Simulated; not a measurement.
# Pd5Ca, a composed functional: a self-consistent calculation at fixed positions

Program: an electronic-structure code (development build), plane waves with its own PAW datasets. The cell is a known structure type with other elements put in, at an estimated volume. It was generated, and needn't be a real material.

## Input

Lengths are in Å, energies in eV and positions fractional. Keys for the starting density, mixing and convergence are left out.

```yaml
crystal:
  lattice:
    - [2.623229, 4.543561, 0.0]
    - [-2.623229, 4.543561, 0.0]
    - [0.0, 0.0, 4.280595]
  atoms:
    - { symbol: Pd, position: [0.3333, 0.3334, 0.0] }
    - { symbol: Pd, position: [0.6666, 0.6667, 0.0] }
    - { symbol: Pd, position: [0.5, 0.5, 0.5] }
    - { symbol: Pd, position: [0.5, 0.0, 0.5] }
    - { symbol: Pd, position: [0.0, 0.5, 0.5] }
    - { symbol: Ca, position: [0.0, 0.0, 0.0] }
kpoints:
  mp_grid: { grid: [4, 4, 4], shift: [0.0, 0.0, 0.5] }
magnetization:
  spin_polarized: false
scf:
  occupations: { method: fermi_dirac }
  lower_state_search: "off"
hamiltonian:
  pseudopotentials: { kind: paw }
  xc: { exchange: slater, correlation: pbe }
basis:
  ecutwfc: 420
```

## Result

- Free energy: -35718.0929 eV per cell, -5953.0155 eV per atom (its zero depends on the PAW datasets)
- Energy extrapolated to zero smearing: -35718.0005 eV per cell
- Valence electrons: 100
- k-points at the start of the run: 14
- Spin: not polarised

Electrons near each atom are the smooth valence density's integral over a sphere (radii in Å: Pd 1.40, Ca 1.40). The spheres may overlap, only waves up to 11 Å⁻¹ are summed, and the values aren't ionic charges.

| Atom | Electrons |
|---|---|
| Pd 1 | 17.43 |
| Pd 2 | 17.43 |
| Pd 3 | 17.48 |
| Pd 4 | 17.47 |
| Pd 5 | 17.47 |
| Ca 6 | 8.47 |

Long-wave Fourier components of the smooth valence density, as its integral over the cell times exp(-iG·r), in electrons:

| h k l | d, Å | Re | Im |
|---|---|---|---|
| 0 1 0 | 4.544 | -22.0 | 0.00 |
| 1 0 0 | 4.544 | -22.0 | 0.00 |
| 1 1 0 | 4.544 | -22.0 | 0.00 |
| 0 0 1 | 4.281 | -7.12 | 0.00 |
| 0 1 1 | 3.116 | 5.72 | 0.00 |
| 0 1 -1 | 3.116 | 5.72 | 0.00 |
| 1 0 1 | 3.116 | 5.72 | 0.00 |
| 1 0 -1 | 3.116 | 5.72 | 0.00 |
| 1 1 1 | 3.116 | 5.73 | 0.00 |
| 1 1 -1 | 3.116 | 5.73 | 0.00 |
| 1 -1 0 | 2.623 | 15.1 | 0.01 |
| 1 2 0 | 2.623 | 15.1 | -0.01 |
| 2 1 0 | 2.623 | 15.1 | 0.01 |
| 0 2 0 | 2.272 | 21.6 | 0.01 |

This state isn't known to be the ground state.
